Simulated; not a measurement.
# TlHgN3B6, r2SCAN: a self-consistent calculation at fixed positions

Program: an electronic-structure code (development build), plane waves with its own PAW datasets. The cell is disordered. It was generated, and needn't be a real material.

## Input

Lengths are in Å, energies in eV and positions fractional. Keys for the starting density, mixing and convergence are left out.

```yaml
crystal:
  lattice:
    - [5.639592, 0.230756, 1.245854]
    - [-0.218231, 5.158103, -0.103934]
    - [-1.330025, -0.672728, 4.993574]
  atoms:
    - { symbol: Tl, position: [0.749333, 0.561985, 9.6e-05] }
    - { symbol: Hg, position: [0.24994, 0.633672, 0.822048] }
    - { symbol: "N", position: [0.000621, 0.968617, 0.062223] }
    - { symbol: "N", position: [0.578655, 0.745533, 0.561542] }
    - { symbol: "N", position: [0.952497, 0.300754, 0.637041] }
    - { symbol: B, position: [0.061738, 0.316205, 0.271051] }
    - { symbol: B, position: [0.121605, 0.746339, 0.35443] }
    - { symbol: B, position: [0.298756, 0.146937, 0.906154] }
    - { symbol: B, position: [0.90146, 0.907472, 0.669913] }
    - { symbol: B, position: [0.385122, 0.095919, 0.477468] }
    - { symbol: B, position: [0.41223, 0.460055, 0.28403] }
kpoints:
  mp_grid: { grid: [3, 4, 4], shift: [0.0, 0.0, 0.5] }
magnetization:
  spin_polarized: false
scf:
  occupations: { method: fermi_dirac }
  lower_state_search: "off"
hamiltonian:
  pseudopotentials: { kind: paw }
  xc: r2scan
basis:
  ecutwfc: 500
```

## Result

- Free energy: -27357.3351 eV per cell, -2487.0305 eV per atom (its zero depends on the PAW datasets)
- Energy extrapolated to zero smearing: -27357.2786 eV per cell
- Valence electrons: 66
- k-points at the start of the run: 24
- Spin: not polarised

Electrons near each atom are the smooth valence density's integral over a sphere (radii in Å: Tl 1.40, Hg 1.40, N 1.02, B 1.15). The spheres may overlap, only waves up to 11 Å⁻¹ are summed, and the values aren't ionic charges.

| Atom | Electrons |
|---|---|
| Tl 1 | 11.24 |
| Hg 2 | 18.57 |
| N 3 | 4.52 |
| N 4 | 4.42 |
| N 5 | 4.45 |
| B 6 | 2.25 |
| B 7 | 2.26 |
| B 8 | 2.12 |
| B 9 | 2.16 |
| B 10 | 2.07 |
| B 11 | 2.25 |

Long-wave Fourier components of the smooth valence density, as its integral over the cell times exp(-iG·r), in electrons:

| h k l | d, Å | Re | Im |
|---|---|---|---|
| 1 0 0 | 5.773 | 6.04 | -9.31 |
| 0 0 1 | 5.156 | 11.0 | 15.1 |
| 0 1 0 | 5.114 | -15.9 | 15.2 |
| 1 0 -1 | 3.942 | -5.46 | -0.05 |
| 0 1 -1 | 3.910 | 0.38 | 13.5 |
| 1 -1 0 | 3.852 | -1.63 | 5.66 |
| 1 1 0 | 3.805 | 8.17 | -2.61 |
| 1 0 1 | 3.755 | 12.8 | -0.08 |
| 0 1 1 | 3.404 | -16.0 | -1.30 |
| 1 1 -1 | 3.280 | 9.47 | -4.79 |
| 1 -1 1 | 3.197 | -8.02 | -17.3 |
| 1 -1 -1 | 2.986 | 11.5 | 2.42 |
| 2 0 0 | 2.887 | -10.2 | 1.03 |
| 1 1 1 | 2.881 | 1.82 | 7.10 |

This state isn't known to be the ground state.
